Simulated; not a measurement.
# Ce2Pt6, PBE: a self-consistent calculation at fixed positions

Program: an electronic-structure code (development build), plane waves with its own PAW datasets. The cell is strained, with displaced atoms. It was generated, and needn't be a real material.

## Input

Lengths are in Å, energies in eV and positions fractional. Keys for the starting density, mixing and convergence are left out.

```yaml
crystal:
  lattice:
    - [7.764878, 0.056496, 0.107449]
    - [0.028248, 4.094335, -0.097901]
    - [0.053725, -0.097901, 4.146394]
  atoms:
    - { symbol: Ce, position: [0.004907, 0.97723, 0.024245] }
    - { symbol: Ce, position: [0.496667, 0.986238, 0.002532] }
    - { symbol: Pt, position: [0.0033, 0.527246, 0.5308] }
    - { symbol: Pt, position: [0.502444, 0.476669, 0.514992] }
    - { symbol: Pt, position: [0.258246, 0.004666, 0.506108] }
    - { symbol: Pt, position: [0.758275, 0.988414, 0.51903] }
    - { symbol: Pt, position: [0.243355, 0.481852, 0.013609] }
    - { symbol: Pt, position: [0.745378, 0.499217, 0.009829] }
kpoints:
  mp_grid: { grid: [3, 5, 4], shift: [0.0, 0.0, 0.0] }
magnetization:
  spin_polarized: false
scf:
  occupations: { method: fermi_dirac }
  lower_state_search: "off"
hamiltonian:
  pseudopotentials: { kind: paw }
  xc: pbe
basis:
  ecutwfc: 420
```

## Result

- Free energy: -88295.5649 eV per cell, -11036.9456 eV per atom (its zero depends on the PAW datasets)
- Energy extrapolated to zero smearing: -88295.4775 eV per cell
- Valence electrons: 132
- k-points at the start of the run: 31
- Spin: not polarised

Electrons near each atom are the smooth valence density's integral over a sphere (radii in Å: Ce 1.40, Pt 1.40). The spheres may overlap, only waves up to 11 Å⁻¹ are summed, and the values aren't ionic charges.

| Atom | Electrons |
|---|---|
| Ce 1 | 9.79 |
| Ce 2 | 9.76 |
| Pt 3 | 17.19 |
| Pt 4 | 17.16 |
| Pt 5 | 17.21 |
| Pt 6 | 17.17 |
| Pt 7 | 17.21 |
| Pt 8 | 17.16 |

Long-wave Fourier components of the smooth valence density, as its integral over the cell times exp(-iG·r), in electrons:

| h k l | d, Å | Re | Im |
|---|---|---|---|
| 1 0 0 | 7.762 | 0.21 | -0.60 |
| 0 0 1 | 4.142 | -12.9 | 2.88 |
| 0 1 0 | 4.090 | -12.9 | 0.93 |
| 2 0 0 | 3.881 | -12.9 | -0.21 |
| 1 0 1 | 3.696 | -1.05 | 0.30 |
| 1 1 0 | 3.642 | -2.70 | 4.03 |
| 1 0 -1 | 3.613 | 1.59 | -0.59 |
| 1 -1 0 | 3.596 | 2.39 | -4.71 |
| 0 1 -1 | 2.982 | -12.7 | -0.42 |
| 2 0 1 | 2.871 | -12.5 | -0.80 |
| 0 1 1 | 2.843 | -13.1 | -1.41 |
| 2 1 0 | 2.837 | -12.2 | 6.24 |
| 2 -1 0 | 2.795 | -12.0 | 2.25 |
| 2 0 -1 | 2.794 | -12.0 | -5.05 |

This state isn't known to be the ground state.
